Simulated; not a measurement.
# Mg8Tb4, r2SCAN: a self-consistent calculation at fixed positions

Program: an electronic-structure code (development build), plane waves with its own PAW datasets. The cell is strained, with displaced atoms. It was generated, and needn't be a real material.

## Input

Lengths are in Å, energies in eV and positions fractional. Keys for the starting density, mixing and convergence are left out.

```yaml
crystal:
  lattice:
    - [2.987001, 5.47414, 0.012788]
    - [-3.052685, 5.512063, -0.137829]
    - [0.24262, -0.11629, 9.823242]
  atoms:
    - { symbol: Mg, position: [0.013299, 0.98005, 0.973356] }
    - { symbol: Mg, position: [0.019279, 0.997781, 0.48539] }
    - { symbol: Mg, position: [0.837103, 0.808833, 0.252202] }
    - { symbol: Mg, position: [0.160967, 0.6711, 0.735559] }
    - { symbol: Mg, position: [0.346453, 0.820336, 0.252873] }
    - { symbol: Mg, position: [0.183937, 0.153104, 0.740309] }
    - { symbol: Mg, position: [0.801797, 0.359008, 0.260373] }
    - { symbol: Mg, position: [0.671153, 0.159045, 0.726978] }
    - { symbol: Tb, position: [0.351942, 0.334673, 0.047059] }
    - { symbol: Tb, position: [0.714355, 0.621204, 0.563455] }
    - { symbol: Tb, position: [0.292315, 0.337616, 0.452796] }
    - { symbol: Tb, position: [0.686099, 0.67717, 0.94087] }
kpoints:
  mp_grid: { grid: [4, 4, 2], shift: [0.5, 0.0, 0.0] }
magnetization:
  spin_polarized: false
scf:
  occupations: { method: fermi_dirac, width: 0.0227 }
  lower_state_search: standard
hamiltonian:
  pseudopotentials: { kind: paw }
  xc: r2scan
basis:
  ecutwfc: 500
```

## Result

- Free energy: -55216.6351 eV per cell, -4601.3863 eV per atom (its zero depends on the PAW datasets)
- Energy extrapolated to zero smearing: -55216.6084 eV per cell
- Valence electrons: 156
- k-points at the start of the run: 16
- Spin: not polarised

Electrons near each atom are the smooth valence density's integral over a sphere (radii in Å: Mg 1.40, Tb 1.40). The spheres may overlap, only waves up to 11 Å⁻¹ are summed, and the values aren't ionic charges.

| Atom | Electrons |
|---|---|
| Mg 1 | 8.89 |
| Mg 2 | 8.95 |
| Mg 3 | 8.89 |
| Mg 4 | 8.96 |
| Mg 5 | 8.91 |
| Mg 6 | 8.94 |
| Mg 7 | 8.92 |
| Mg 8 | 8.92 |
| Tb 9 | 16.68 |
| Tb 10 | 16.74 |
| Tb 11 | 16.74 |
| Tb 12 | 16.69 |

Long-wave Fourier components of the smooth valence density, as its integral over the cell times exp(-iG·r), in electrons:

| h k l | d, Å | Re | Im |
|---|---|---|---|
| 0 0 1 | 9.812 | -3.70 | 3.59 |
| 1 1 0 | 5.492 | -10.3 | -0.30 |
| 0 1 0 | 5.314 | -10.2 | 1.67 |
| 1 0 0 | 5.263 | 0.64 | 1.08 |
| 0 0 2 | 4.906 | 13.1 | 0.41 |
| 1 1 -1 | 4.839 | 0.18 | 5.57 |
| 0 1 -1 | 4.783 | 4.69 | 2.27 |
| 1 1 1 | 4.746 | 2.21 | 3.58 |
| 1 0 1 | 4.702 | -10.1 | 4.21 |
| 1 0 -1 | 4.577 | -4.85 | -0.99 |
| 0 1 1 | 4.570 | 2.63 | 7.25 |
| 0 1 -2 | 3.707 | -10.5 | -10.4 |
| 1 1 -2 | 3.701 | -18.0 | 2.75 |
| 1 0 2 | 3.648 | -4.43 | 1.72 |

This state isn't known to be the ground state.
